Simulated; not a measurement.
# Mg7N14Be14, r2SCAN: a self-consistent calculation at fixed positions

Program: an electronic-structure code (development build), plane waves with its own PAW datasets. The cell is a slab in vacuum. It was generated, and needn't be a real material.

## Input

Lengths are in Å, energies in eV and positions fractional. Keys for the starting density, mixing and convergence are left out.

```yaml
crystal:
  lattice:
    - [3.142847, 0.0, 0.0]
    - [1.650592, 2.563209, 0.0]
    - [0.0, 0.0, 50.92843384]
  atoms:
    - { symbol: Mg, position: [0.105398, 0.925405, 0.23455622] }
    - { symbol: Mg, position: [0.067387, 0.946388, 0.33105144] }
    - { symbol: Mg, position: [0.953601, 0.003293, 0.4356973] }
    - { symbol: Mg, position: [0.109377, 0.820627, 0.53628105] }
    - { symbol: Mg, position: [0.05766, 0.757596, 0.63585985] }
    - { symbol: Mg, position: [0.138205, 0.686927, 0.72899318] }
    - { symbol: Mg, position: [0.074099, 0.651152, 0.83309913] }
    - { symbol: "N", position: [0.33335, 0.29834, 0.16690087] }
    - { symbol: "N", position: [0.437457, 0.223884, 0.26581821] }
    - { symbol: "N", position: [0.362982, 0.19959, 0.3615322] }
    - { symbol: "N", position: [0.369154, 0.215053, 0.46182882] }
    - { symbol: "N", position: [0.437238, 0.139915, 0.55894675] }
    - { symbol: "N", position: [0.359135, 0.130198, 0.66000612] }
    - { symbol: "N", position: [0.412921, 0.075638, 0.76028072] }
    - { symbol: "N", position: [0.75912, 0.592584, 0.2059013] }
    - { symbol: "N", position: [0.71803, 0.558557, 0.30585354] }
    - { symbol: "N", position: [0.671689, 0.559595, 0.40455773] }
    - { symbol: "N", position: [0.799318, 0.521608, 0.5072016] }
    - { symbol: "N", position: [0.84994, 0.413348, 0.6061119] }
    - { symbol: "N", position: [0.757283, 0.453192, 0.70591705] }
    - { symbol: "N", position: [0.899419, 0.257719, 0.79760945] }
    - { symbol: Be, position: [0.278026, 0.315271, 0.20014988] }
    - { symbol: Be, position: [0.337566, 0.235061, 0.29319602] }
    - { symbol: Be, position: [0.488065, 0.168794, 0.39367848] }
    - { symbol: Be, position: [0.407576, 0.102573, 0.49378662] }
    - { symbol: Be, position: [0.373805, 0.173404, 0.59366488] }
    - { symbol: Be, position: [0.431062, 0.161113, 0.69391482] }
    - { symbol: Be, position: [0.437449, 0.936289, 0.79227199] }
    - { symbol: Be, position: [0.588538, 0.745191, 0.17265846] }
    - { symbol: Be, position: [0.695562, 0.598433, 0.27090993] }
    - { symbol: Be, position: [0.679218, 0.607284, 0.37369737] }
    - { symbol: Be, position: [0.772047, 0.548562, 0.46609438] }
    - { symbol: Be, position: [0.730463, 0.519245, 0.56667989] }
    - { symbol: Be, position: [0.853708, 0.370586, 0.67324054] }
    - { symbol: Be, position: [0.706272, 0.44295, 0.77326413] }
kpoints:
  mp_grid: { grid: [7, 7, 1], shift: [0.0, 0.5, 0.0] }
magnetization:
  spin_polarized: false
scf:
  occupations: { method: fermi_dirac }
  lower_state_search: "off"
hamiltonian:
  pseudopotentials: { kind: paw }
  xc: r2scan
efield:
  axis: 3
  dipole_correction: true
basis:
  ecutwfc: 500
```

## Result

- Free energy: -20201.2789 eV per cell, -577.1794 eV per atom (its zero depends on the PAW datasets)
- Energy extrapolated to zero smearing: -20201.2113 eV per cell
- Valence electrons: 168
- k-points at the start of the run: 25
- Spin: not polarised

Electrons near each atom are the smooth valence density's integral over a sphere (radii in Å: Mg 1.40, N 1.02, Be 1.31). The spheres may overlap, only waves up to 11 Å⁻¹ are summed, and the values aren't ionic charges.

| Atom | Electrons |
|---|---|
| Mg 1 | 9.37 |
| Mg 2 | 9.50 |
| Mg 3 | 9.59 |
| Mg 4 | 9.72 |
| Mg 5 | 9.57 |
| Mg 6 | 9.58 |
| Mg 7 | 8.91 |
| N 8 | 4.94 |
| N 9 | 5.27 |
| N 10 | 5.09 |
| N 11 | 5.22 |
| N 12 | 5.19 |
| N 13 | 5.18 |
| N 14 | 5.03 |
| N 15 | 5.17 |
| N 16 | 5.11 |
| N 17 | 5.16 |
| N 18 | 5.01 |
| N 19 | 5.04 |
| N 20 | 5.15 |
| N 21 | 5.33 |
| Be 22 | 4.26 |
| Be 23 | 4.24 |
| Be 24 | 3.77 |
| Be 25 | 3.56 |
| Be 26 | 3.40 |
| Be 27 | 3.28 |
| Be 28 | 4.41 |
| Be 29 | 3.69 |
| Be 30 | 3.67 |
| Be 31 | 3.88 |
| Be 32 | 3.45 |
| Be 33 | 3.18 |
| Be 34 | 3.86 |
| Be 35 | 4.54 |

Long-wave Fourier components of the smooth valence density, as the integral over the cell of the density times exp(-iG·r), in electrons:

| h k l | d, Å | Re | Im |
|---|---|---|---|
| 0 0 1 | 50.928 | -62.5 | 1.78 |
| 0 0 2 | 25.464 | -36.9 | 1.28 |
| 0 0 3 | 16.976 | -5.77 | 1.42 |
| 0 0 4 | 12.732 | 13.0 | -0.93 |
| 0 0 5 | 10.186 | 11.8 | -2.95 |
| 0 0 6 | 8.488 | 6.26 | -2.65 |
| 0 0 7 | 7.276 | -1.73 | 1.45 |
| 0 0 8 | 6.366 | -9.73 | 4.00 |
| 0 0 9 | 5.659 | 2.65 | 12.8 |
| 0 0 10 | 5.093 | -17.1 | -26.9 |
| 0 0 11 | 4.630 | 16.8 | 10.3 |
| 0 0 12 | 4.244 | 1.87 | 7.07 |
| 0 0 13 | 3.918 | 5.04 | -5.40 |
| 0 0 14 | 3.638 | -2.59 | -2.01 |

This state isn't known to be the ground state.
